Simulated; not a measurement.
# Er6P8, PBE: a self-consistent calculation at fixed positions

Program: an electronic-structure code (development build), plane waves with its own PAW datasets. The cell is a slab in vacuum. It was generated, and needn't be a real material.

## Input

Lengths are in Å, energies in eV and positions fractional. Keys for the starting density, mixing and convergence are left out.

```yaml
crystal:
  lattice:
    - [8.697072, 0.0, 0.0]
    - [-0.615518, -7.217617, 0.0]
    - [0.0, 0.0, 17.400747]
  atoms:
    - { symbol: Er, position: [0.237172, 0.41005, 0.121427] }
    - { symbol: Er, position: [0.842589, 0.488471, 0.025263] }
    - { symbol: Er, position: [0.689227, 0.972078, 0.045625] }
    - { symbol: Er, position: [0.482777, 0.80076, 0.228572] }
    - { symbol: P, position: [0.006642, 0.149735, 0.023291] }
    - { symbol: P, position: [0.154144, 0.594632, 0.267204] }
    - { symbol: P, position: [0.538055, 0.278413, 0.042343] }
    - { symbol: P, position: [0.544703, 0.591693, 0.101541] }
    - { symbol: P, position: [0.961598, 0.515415, 0.192665] }
    - { symbol: P, position: [0.289921, 0.106306, 0.241441] }
    - { symbol: P, position: [0.39363, 0.768957, 0.070466] }
    - { symbol: P, position: [0.794604, 0.997233, 0.217524] }
    - { symbol: Er, position: [0.092308, 0.859713, 0.144228] }
    - { symbol: Er, position: [0.622564, 0.312708, 0.210036] }
kpoints:
  mp_grid: { grid: [2, 3, 1], shift: [0.5, 0.0, 0.0] }
magnetization:
  spin_polarized: false
scf:
  occupations: { method: gaussian, width: 0.0546 }
  lower_state_search: "off"
hamiltonian:
  pseudopotentials: { kind: paw }
  xc: pbe
basis:
  ecutwfc: 420
```

## Result

- Free energy: -78564.9593 eV per cell, -5611.7828 eV per atom (its zero depends on the PAW datasets)
- Energy extrapolated to zero smearing: -78564.7956 eV per cell
- Valence electrons: 172
- k-points at the start of the run: 3
- Spin: not polarised

Electrons near each atom are the smooth valence density's integral over a sphere (radii in Å: Er 1.40, P 1.39). The spheres may overlap, only waves up to 11 Å⁻¹ are summed, and the values aren't ionic charges.

| Atom | Electrons |
|---|---|
| Er 1 | 19.93 |
| Er 2 | 19.93 |
| Er 3 | 19.97 |
| Er 4 | 19.98 |
| P 5 | 4.19 |
| P 6 | 4.37 |
| P 7 | 4.37 |
| P 8 | 4.92 |
| P 9 | 4.52 |
| P 10 | 4.18 |
| P 11 | 4.79 |
| P 12 | 4.20 |
| Er 13 | 19.93 |
| Er 14 | 19.92 |

Long-wave Fourier components of the smooth valence density, as its integral over the cell times exp(-iG·r), in electrons:

| h k l | d, Å | Re | Im |
|---|---|---|---|
| 0 0 1 | 17.401 | 99.6 | -110 |
| 0 0 2 | 8.700 | -9.11 | -89.3 |
| 1 0 0 | 8.666 | -13.2 | 12.9 |
| 1 0 1 | 7.757 | -1.99 | 34.8 |
| 1 0 -1 | 7.757 | 10.1 | -0.52 |
| 0 1 0 | 7.218 | -6.73 | 5.97 |
| 0 1 1 | 6.667 | 1.34 | 1.21 |
| 0 1 -1 | 6.667 | -14.7 | -2.39 |
| 1 0 2 | 6.140 | 16.7 | 24.4 |
| 1 0 -2 | 6.140 | 29.7 | 24.7 |
| 0 0 3 | 5.800 | -20.7 | -13.5 |
| 1 -1 0 | 5.793 | -20.9 | 4.54 |
| 0 1 2 | 5.555 | -1.36 | -3.49 |
| 0 1 -2 | 5.555 | -8.62 | -12.4 |

This state isn't known to be the ground state.
